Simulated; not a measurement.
# Au3P2O8, LDA: a self-consistent calculation at fixed positions

Program: an electronic-structure code (development build), plane waves with its own PAW datasets. The cell is a known structure type with other elements put in, then strained and with its atoms displaced. It was generated, and needn't be a real material.

## Input

Lengths are in Å, energies in eV and positions fractional. Keys for the starting density, mixing and convergence are left out.

```yaml
crystal:
  lattice:
    - [4.880594, -0.096054, 0.085409]
    - [1.847237, 4.849871, 0.011271]
    - [0.391958, 1.839418, 6.213973]
  atoms:
    - { symbol: Au, position: [0.975435, 0.028441, 0.998719] }
    - { symbol: Au, position: [0.291143, 0.225513, 0.316792] }
    - { symbol: Au, position: [0.710195, 0.75341, 0.697055] }
    - { symbol: P, position: [0.331739, 0.354226, 0.748445] }
    - { symbol: P, position: [0.639729, 0.646872, 0.268899] }
    - { symbol: O, position: [0.854375, 0.34248, 0.340518] }
    - { symbol: O, position: [0.165185, 0.665456, 0.654393] }
    - { symbol: O, position: [0.333841, 0.646575, 0.168681] }
    - { symbol: O, position: [0.675505, 0.339858, 0.845947] }
    - { symbol: O, position: [0.237553, 0.231493, 0.994041] }
    - { symbol: O, position: [0.765052, 0.77172, 0.999362] }
    - { symbol: O, position: [0.377137, 0.150357, 0.638762] }
    - { symbol: O, position: [0.617235, 0.843187, 0.361978] }
kpoints:
  mp_grid: { grid: [4, 4, 3], shift: [0.0, 0.5, 0.0] }
magnetization:
  spin_polarized: false
scf:
  occupations: { method: fermi_dirac }
  lower_state_search: "off"
hamiltonian:
  pseudopotentials: { kind: paw }
  xc: lda
basis:
  ecutwfc: 420
```

## Result

- Free energy: -44475.8038 eV per cell, -3421.2157 eV per atom (its zero depends on the PAW datasets)
- Energy extrapolated to zero smearing: -44475.7261 eV per cell
- Valence electrons: 115
- k-points at the start of the run: 24
- Spin: not polarised

Electrons near each atom are the smooth valence density's integral over a sphere (radii in Å: Au 1.40, P 1.39, O 0.95). The spheres may overlap, only waves up to 11 Å⁻¹ are summed, and the values aren't ionic charges.

| Atom | Electrons |
|---|---|
| Au 1 | 18.51 |
| Au 2 | 18.19 |
| Au 3 | 18.12 |
| P 4 | 9.43 |
| P 5 | 9.68 |
| O 6 | 5.87 |
| O 7 | 5.86 |
| O 8 | 5.72 |
| O 9 | 5.79 |
| O 10 | 5.89 |
| O 11 | 5.77 |
| O 12 | 6.09 |
| O 13 | 6.22 |

Long-wave Fourier components of the smooth valence density, as its integral over the cell times exp(-iG·r), in electrons:

| h k l | d, Å | Re | Im |
|---|---|---|---|
| 0 0 1 | 6.214 | 7.60 | 0.56 |
| 0 1 0 | 4.688 | 9.66 | -2.46 |
| 1 0 0 | 4.594 | -1.93 | 1.68 |
| 0 1 1 | 4.382 | -5.44 | -3.27 |
| 1 1 0 | 4.014 | -20.9 | -2.64 |
| 1 1 1 | 3.762 | 14.8 | 0.51 |
| 1 0 -1 | 3.746 | 32.0 | 3.32 |
| 1 0 1 | 3.645 | -0.08 | 4.06 |
| 0 1 -1 | 3.320 | 23.7 | -1.45 |
| 0 0 2 | 3.107 | -9.00 | 2.71 |
| 1 1 -1 | 3.082 | 26.8 | 0.98 |
| 0 1 2 | 3.009 | 38.1 | -2.78 |
| 1 -1 0 | 2.843 | 31.4 | 3.00 |
| 1 -1 -1 | 2.792 | 6.66 | 3.30 |

This state isn't known to be the ground state.
